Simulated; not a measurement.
# Ge2Lu2Ag2, a composed functional: a self-consistent calculation at fixed positions

Program: an electronic-structure code (development build), plane waves with its own PAW datasets. The cell is a known structure type with other elements put in, at an estimated volume. It was generated, and needn't be a real material.

## Input

Lengths are in Å, energies in eV and positions fractional. Keys for the starting density, mixing and convergence are left out.

```yaml
crystal:
  lattice:
    - [4.378209, 0.0, 0.0]
    - [-2.189105, 3.791644, 0.0]
    - [0.0, 0.0, 7.114952]
  atoms:
    - { symbol: Ge, position: [0.3333, 0.6667, 0.2886] }
    - { symbol: Ge, position: [0.6666, 0.3333, 0.7886] }
    - { symbol: Lu, position: [0.0, 0.0, 0.9941] }
    - { symbol: Lu, position: [0.0, 0.0, 0.4941] }
    - { symbol: Ag, position: [0.3333, 0.6667, 0.7] }
    - { symbol: Ag, position: [0.6666, 0.3333, 0.2] }
kpoints:
  mp_grid: { grid: [3, 3, 2], shift: [0, 0, 0] }
magnetization:
  spin_polarized: false
scf:
  occupations: { method: cold, width: 0.1188 }
hamiltonian:
  pseudopotentials: { kind: paw }
  xc: { preset: r2scan0, exx: 0.295 }
basis:
  ecutwfc: 500
```

## Result

The hybrid ran on the mesh above. Its free energy and density were then corrected to a 5×5×3 mesh, by adding the change that an r2SCAN run showed between the two meshes.

- Free energy: -53290.2030 eV per cell, -8881.7005 eV per atom (its zero depends on the PAW datasets)
- Valence electrons: 116
- k-points at the start of the run: 8
- Spin: not polarised

Electrons near each atom are the smooth valence density's integral over a sphere (radii in Å: Ge 1.40, Lu 1.40, Ag 1.40). The spheres may overlap, only waves up to 11 Å⁻¹ are summed, and the values aren't ionic charges.

| Atom | Electrons |
|---|---|
| Ge 1 | 13.16 |
| Ge 2 | 13.16 |
| Lu 3 | 22.78 |
| Lu 4 | 22.78 |
| Ag 5 | 18.35 |
| Ag 6 | 18.35 |

Long-wave Fourier components of the smooth valence density, as the integral over the cell of the density times exp(-iG·r), in electrons:

| h k l | d, Å | Re | Im |
|---|---|---|---|
| 0 1 0 | 3.792 | 13.0 | 0.00 |
| 1 0 0 | 3.792 | 13.0 | -0.01 |
| 1 -1 0 | 3.792 | 13.0 | -0.01 |
| 0 0 2 | 3.558 | -4.28 | -3.85 |
| 0 1 1 | 3.346 | -5.08 | -11.6 |
| 0 1 -1 | 3.346 | 5.08 | -11.6 |
| 1 0 1 | 3.346 | 5.07 | 11.6 |
| 1 0 -1 | 3.346 | -5.07 | 11.6 |
| 1 -1 1 | 3.346 | -5.07 | -11.6 |
| 1 -1 -1 | 3.346 | 5.07 | -11.6 |
| 0 1 2 | 2.594 | 48.0 | 4.75 |
| 0 1 -2 | 2.594 | 48.0 | -4.75 |
| 1 0 2 | 2.594 | 48.0 | 4.76 |
| 1 0 -2 | 2.594 | 48.0 | -4.74 |

This state isn't known to be the ground state.
